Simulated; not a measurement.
# Be2, PBEsol with spin-orbit coupling: a self-consistent calculation at fixed positions

Program: an electronic-structure code (development build), plane waves with its own PAW datasets. The cell matches entry 9012019 of the Crystallography Open Database, at 1.020 times its volume per atom.

## Input

Lengths are in Å, energies in eV and positions fractional. Keys for the starting density, mixing and convergence are left out.

```yaml
crystal:
  lattice:
    - [2.31933827, 0.0, 0.0]
    - [-1.15966914, 2.00860351, 0.0]
    - [0.0, 0.0, 3.63023797]
  atoms:
    - { symbol: Be, position: [0.33333, 0.66667, 0.25] }
    - { symbol: Be, position: [0.66666, 0.33333, 0.75] }
kpoints:
  mp_grid: { grid: [9, 9, 5], shift: [0.0, 0.0, 0.0] }
magnetization:
  noncollinear: true
  spin_orbit: true
scf:
  occupations: { method: fermi_dirac, width: 0.022 }
hamiltonian:
  pseudopotentials: { kind: paw_fr }
  xc: pbesol
basis:
  ecutwfc: 420
```

## Result

- Free energy: -180.6782 eV per cell, -90.3391 eV per atom (its zero depends on the PAW datasets)
- Energy extrapolated to zero smearing: -180.6780 eV per cell
- Valence electrons: 4
- k-points at the start of the run: 36
- Spin: spinor wavefunctions, with every site's spin moment under 0.01 μB

Electrons near each atom are the smooth valence density's integral over a sphere (radii in Å: Be 1.31). The spheres may overlap, only waves up to 11 Å⁻¹ are summed, and the values aren't ionic charges.

| Atom | Electrons |
|---|---|
| Be 1 | 2.24 |
| Be 2 | 2.24 |

Long-wave Fourier components of the smooth valence density, as its integral over the cell times exp(-iG·r), in electrons:

| h k l | d, Å | Re | Im |
|---|---|---|---|
| 1 0 0 | 2.009 | -0.09 | 0.00 |
| 1 -1 0 | 2.009 | -0.09 | 0.00 |
| 0 1 0 | 2.009 | -0.09 | 0.00 |
| 0 0 2 | 1.815 | 0.06 | 0.00 |
| 1 0 1 | 1.758 | 0.08 | 0.00 |
| 1 0 -1 | 1.758 | -0.08 | 0.00 |
| 1 -1 1 | 1.758 | -0.08 | 0.00 |
| 1 -1 -1 | 1.758 | 0.08 | 0.00 |
| 0 1 1 | 1.758 | -0.08 | 0.00 |
| 0 1 -1 | 1.758 | 0.08 | 0.00 |
| 0 1 2 | 1.347 | -0.04 | 0.00 |
| 0 1 -2 | 1.347 | -0.04 | 0.00 |
| 1 0 2 | 1.347 | -0.04 | 0.00 |
| 1 0 -2 | 1.347 | -0.04 | 0.00 |

This state isn't known to be the ground state.
